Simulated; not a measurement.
# Pt4Sn4, a composed functional: a self-consistent calculation at fixed positions

Program: an electronic-structure code (development build), plane waves with its own PAW datasets. The cell is strained, with displaced atoms. It was generated, and needn't be a real material.

## Input

Lengths are in Å, energies in eV and positions fractional. Keys for the starting density, mixing and convergence are left out.

```yaml
crystal:
  lattice:
    - [2.083396, 3.60487, -5.482383]
    - [-2.023316, 3.521969, -0.031562]
    - [2.019282, 3.471426, 5.370795]
  atoms:
    - { symbol: Pt, position: [0.005751, 0.101161, 0.0146] }
    - { symbol: Pt, position: [0.486974, 0.986812, 0.514837] }
    - { symbol: Pt, position: [0.286495, 0.944971, 0.778567] }
    - { symbol: Pt, position: [0.737426, 0.951238, 0.24864] }
    - { symbol: Sn, position: [0.044529, 0.32958, 0.314811] }
    - { symbol: Sn, position: [0.552246, 0.34478, 0.787623] }
    - { symbol: Sn, position: [0.463995, 0.665018, 0.20651] }
    - { symbol: Sn, position: [0.924302, 0.666164, 0.650681] }
kpoints:
  mp_grid: { grid: [3, 5, 3], shift: [0.5, 0.5, 0.5] }
magnetization:
  spin_polarized: false
scf:
  occupations: { method: methfessel_paxton, width: 0.0656 }
  lower_state_search: "off"
hamiltonian:
  pseudopotentials: { kind: paw }
  xc:
    exchange: { pbe: { weight: 1.0, kappa: 1.044, mu: 0.1494 } }
    correlation: pbesol
basis:
  ecutwfc: 420
```

## Result

- Free energy: -73620.5547 eV per cell, -9202.5693 eV per atom (its zero depends on the PAW datasets)
- Energy extrapolated to zero smearing: -73620.5547 eV per cell
- Valence electrons: 128
- k-points at the start of the run: 23
- Spin: not polarised

Electrons near each atom are the smooth valence density's integral over a sphere (radii in Å: Pt 1.40, Sn 1.40). The spheres may overlap, only waves up to 11 Å⁻¹ are summed, and the values aren't ionic charges.

| Atom | Electrons |
|---|---|
| Pt 1 | 17.15 |
| Pt 2 | 17.35 |
| Pt 3 | 17.28 |
| Pt 4 | 17.40 |
| Sn 5 | 12.52 |
| Sn 6 | 12.53 |
| Sn 7 | 12.52 |
| Sn 8 | 12.52 |

Long-wave Fourier components of the smooth valence density, as its integral over the cell times exp(-iG·r), in electrons:

| h k l | d, Å | Re | Im |
|---|---|---|---|
| 1 0 0 | 5.992 | -5.62 | 1.81 |
| 0 0 1 | 5.870 | -2.63 | -1.37 |
| 1 0 -1 | 5.425 | -2.82 | 3.20 |
| 1 1 0 | 3.823 | -6.68 | -14.0 |
| 0 1 1 | 3.785 | 1.83 | -9.43 |
| 1 0 1 | 3.541 | 25.1 | -8.28 |
| 1 1 1 | 3.529 | 33.7 | -3.85 |
| 0 1 0 | 3.517 | 26.7 | 1.84 |
| 2 0 -1 | 3.251 | 4.34 | -2.09 |
| 1 0 -2 | 3.192 | 2.67 | -1.32 |
| 2 0 0 | 2.996 | 26.4 | 5.01 |
| 2 1 0 | 2.992 | -31.3 | -9.38 |
| 1 1 -1 | 2.954 | 27.3 | -11.6 |
| 1 -1 -1 | 2.948 | -27.8 | 15.4 |

This state isn't known to be the ground state.
